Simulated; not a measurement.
# Li3, r2SCAN: a self-consistent calculation at fixed positions

Program: an electronic-structure code (development build), plane waves with its own PAW datasets. The cell is strained, with displaced atoms. It was generated, and needn't be a real material.

## Input

Lengths are in Å, energies in eV and positions fractional. Keys for the starting density, mixing and convergence are left out.

```yaml
crystal:
  lattice:
    - [8.928138, -0.109173, 0.059934]
    - [-4.558616, 7.710666, 0.051789]
    - [0.032382, 0.051006, 4.850725]
  atoms:
    - { symbol: Li, position: [0.024924, 0.982477, 0.02455] }
    - { symbol: Li, position: [0.371391, 0.668741, 0.447256] }
    - { symbol: Li, position: [0.657962, 0.371751, 0.502568] }
kpoints:
  mp_grid: { grid: [3, 3, 4], shift: [0.5, 0.0, 0.5] }
magnetization:
  spin_polarized: false
scf:
  occupations: { method: cold, width: 0.0149 }
  lower_state_search: "off"
hamiltonian:
  pseudopotentials: { kind: paw }
  xc: r2scan
basis:
  ecutwfc: 500
```

## Result

- Free energy: -611.9187 eV per cell, -203.9729 eV per atom (its zero depends on the PAW datasets)
- Energy extrapolated to zero smearing: -611.9184 eV per cell
- Valence electrons: 9
- k-points at the start of the run: 18
- Spin: not polarised

Electrons near each atom are the smooth valence density's integral over a sphere (radii in Å: Li 1.40). The spheres may overlap, only waves up to 11 Å⁻¹ are summed, and the values aren't ionic charges.

| Atom | Electrons |
|---|---|
| Li 1 | 2.12 |
| Li 2 | 2.13 |
| Li 3 | 2.13 |

Long-wave Fourier components of the smooth valence density, as its integral over the cell times exp(-iG·r), in electrons:

| h k l | d, Å | Re | Im |
|---|---|---|---|
| 1 -1 0 | 7.795 | 1.19 | -0.74 |
| 0 1 0 | 7.653 | -0.51 | 0.70 |
| 1 0 0 | 7.628 | -0.70 | -0.11 |
| 0 0 1 | 4.850 | -1.99 | -0.96 |
| 1 -2 0 | 4.478 | 5.47 | -0.14 |
| 2 -1 0 | 4.463 | 5.43 | -1.02 |
| 1 1 0 | 4.383 | 5.83 | -0.95 |
| 0 1 1 | 4.137 | 4.72 | 0.00 |
| 1 0 1 | 4.135 | 3.68 | -0.47 |
| 1 -1 1 | 4.120 | 3.31 | -0.48 |
| 1 -1 -1 | 4.116 | 2.22 | -0.25 |
| 0 1 -1 | 4.057 | 3.49 | 0.01 |
| 1 0 -1 | 4.052 | 4.69 | -0.71 |
| 2 -2 0 | 3.897 | -1.65 | -1.21 |

This state isn't known to be the ground state.
